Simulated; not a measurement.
# H2Rb4O8, r2SCAN: a self-consistent calculation at fixed positions

Program: an electronic-structure code (development build), plane waves with its own PAW datasets. The cell is a known structure type with other elements put in, at an estimated volume. It was generated, and needn't be a real material.

## Input

Lengths are in Å, energies in eV and positions fractional. Keys for the starting density, mixing and convergence are left out.

```yaml
crystal:
  lattice:
    - [0.0, 6.058026, 0.0]
    - [6.210615, -3.029013, 0.0]
    - [3.287542, 0.0, -6.849358]
  atoms:
    - { symbol: H, position: [0.174, 0.348, 0.773] }
    - { symbol: H, position: [0.826, 0.652, 0.227] }
    - { symbol: Rb, position: [0.515, 0.03, 0.763] }
    - { symbol: Rb, position: [0.485, 0.97, 0.237] }
    - { symbol: O, position: [0.336, 0.672, 0.623] }
    - { symbol: O, position: [0.664, 0.328, 0.377] }
    - { symbol: O, position: [0.084, 0.168, 0.649] }
    - { symbol: O, position: [0.916, 0.832, 0.351] }
    - { symbol: Rb, position: [0.848, 0.696, 0.731] }
    - { symbol: Rb, position: [0.152, 0.304, 0.269] }
    - { symbol: O, position: [0.38, 0.282, 0.926] }
    - { symbol: O, position: [0.098, 0.718, 0.074] }
    - { symbol: O, position: [0.62, 0.718, 0.074] }
    - { symbol: O, position: [0.902, 0.282, 0.926] }
kpoints:
  mp_grid: { grid: [4, 3, 3], shift: [0.5, 0.0, 0.0] }
magnetization:
  spin_polarized: false
scf:
  occupations: { method: fermi_dirac, width: 0.0674 }
  lower_state_search: "off"
hamiltonian:
  pseudopotentials: { kind: paw }
  xc: r2scan
basis:
  ecutwfc: 500
```

## Result

- Free energy: -17662.6525 eV per cell, -1261.6180 eV per atom (its zero depends on the PAW datasets)
- Energy extrapolated to zero smearing: -17662.3216 eV per cell
- Valence electrons: 86
- k-points at the start of the run: 18
- Spin: not polarised

Electrons near each atom are the smooth valence density's integral over a sphere (radii in Å: H 0.66, Rb 1.40, O 0.95). The spheres may overlap, only waves up to 11 Å⁻¹ are summed, and the values aren't ionic charges.

| Atom | Electrons |
|---|---|
| H 1 | 0.35 |
| H 2 | 0.35 |
| Rb 3 | 7.49 |
| Rb 4 | 7.49 |
| O 5 | 5.25 |
| O 6 | 5.25 |
| O 7 | 5.27 |
| O 8 | 5.27 |
| Rb 9 | 7.49 |
| Rb 10 | 7.49 |
| O 11 | 5.24 |
| O 12 | 5.24 |
| O 13 | 5.24 |
| O 14 | 5.24 |

Long-wave Fourier components of the smooth valence density, as its integral over the cell times exp(-iG·r), in electrons:

| h k l | d, Å | Re | Im |
|---|---|---|---|
| 0 0 1 | 6.849 | 5.17 | 0.00 |
| 0 1 1 | 5.712 | -0.31 | 0.00 |
| 0 1 0 | 5.599 | 3.83 | 0.00 |
| 1 0 0 | 5.328 | -0.09 | 0.00 |
| 1 -1 0 | 5.328 | -0.09 | 0.00 |
| 1 0 1 | 4.701 | -1.36 | 0.00 |
| 1 -1 -1 | 4.701 | -1.36 | 0.00 |
| 1 0 -1 | 3.840 | -3.90 | 0.00 |
| 1 -1 1 | 3.840 | -3.90 | 0.00 |
| 0 1 2 | 3.726 | 8.68 | 0.00 |
| 0 1 -1 | 3.633 | -4.31 | 0.00 |
| 0 0 2 | 3.425 | -11.3 | 0.00 |
| 1 1 1 | 3.400 | -4.74 | 0.00 |
| 1 -2 -1 | 3.400 | -4.74 | 0.00 |

This state isn't known to be the ground state.
